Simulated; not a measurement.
# Hg6S3Cl4, PBE: a self-consistent calculation at fixed positions

Program: an electronic-structure code (development build), plane waves with its own PAW datasets. The cell is a crystal's, with a point defect. It was generated, and needn't be a real material.

## Input

Lengths are in Å, energies in eV and positions fractional. Keys for the starting density, mixing and convergence are left out.

```yaml
crystal:
  lattice:
    - [-4.627563, 4.546907, 4.613125]
    - [4.656809, -4.435452, 4.530915]
    - [4.555566, 4.363454, -4.501669]
  atoms:
    - { symbol: Hg, position: [0.24967, 0.565298, 0.312223] }
    - { symbol: Hg, position: [0.752688, 0.924148, 0.217393] }
    - { symbol: Hg, position: [0.310218, 0.247551, 0.564114] }
    - { symbol: Hg, position: [0.223665, 0.775872, 0.969679] }
    - { symbol: Hg, position: [0.550043, 0.307095, 0.225381] }
    - { symbol: Hg, position: [0.961713, 0.197112, 0.730246] }
    - { symbol: S, position: [0.5274, 0.544135, 0.555002] }
    - { symbol: S, position: [0.504274, 0.01771, 0.979029] }
    - { symbol: S, position: [0.000181, 0.968138, 0.512191] }
    - { symbol: Cl, position: [0.027943, 0.035055, 0.016846] }
    - { symbol: Cl, position: [0.481894, 0.972381, 0.45912] }
    - { symbol: Cl, position: [0.500662, 0.501011, 0.01678] }
    - { symbol: Cl, position: [0.007069, 0.492645, 0.518239] }
kpoints:
  mp_grid: { grid: [3, 3, 3], shift: [0.5, 0.5, 0.0] }
magnetization:
  spin_polarized: false
scf:
  occupations: { method: fermi_dirac }
  lower_state_search: "off"
hamiltonian:
  pseudopotentials: { kind: paw }
  xc: pbe
basis:
  ecutwfc: 420
```

## Result

- Free energy: -89906.8174 eV per cell, -6915.9090 eV per atom (its zero depends on the PAW datasets)
- Energy extrapolated to zero smearing: -89906.8082 eV per cell
- Valence electrons: 166
- k-points at the start of the run: 14
- Spin: not polarised

Electrons near each atom are the smooth valence density's integral over a sphere (radii in Å: Hg 1.40, S 1.32, Cl 1.28). The spheres may overlap, only waves up to 11 Å⁻¹ are summed, and the values aren't ionic charges.

| Atom | Electrons |
|---|---|
| Hg 1 | 18.46 |
| Hg 2 | 18.58 |
| Hg 3 | 18.51 |
| Hg 4 | 18.47 |
| Hg 5 | 18.57 |
| Hg 6 | 18.54 |
| S 7 | 5.21 |
| S 8 | 5.36 |
| S 9 | 5.52 |
| Cl 10 | 6.13 |
| Cl 11 | 6.15 |
| Cl 12 | 6.20 |
| Cl 13 | 6.13 |

Long-wave Fourier components of the smooth valence density, as its integral over the cell times exp(-iG·r), in electrons:

| h k l | d, Å | Re | Im |
|---|---|---|---|
| 0 1 0 | 6.510 | 6.98 | -17.1 |
| 1 0 -1 | 6.467 | -12.6 | -23.9 |
| 1 0 0 | 6.460 | -7.85 | -25.4 |
| 1 -1 0 | 6.455 | 8.12 | 19.7 |
| 0 0 1 | 6.353 | -6.03 | -22.7 |
| 0 1 -1 | 6.302 | -2.99 | 17.7 |
| 1 -1 -1 | 4.606 | -15.1 | -10.1 |
| 1 1 -1 | 4.571 | -16.4 | -1.06 |
| 1 -1 1 | 4.454 | -16.6 | -3.98 |
| 2 -1 -1 | 3.763 | -14.2 | 34.4 |
| 2 0 -1 | 3.754 | 12.9 | -39.5 |
| 1 1 0 | 3.750 | 20.1 | 27.3 |
| 1 -2 0 | 3.747 | 18.0 | 34.4 |
| 0 1 1 | 3.738 | 26.4 | 30.5 |

This state isn't known to be the ground state.
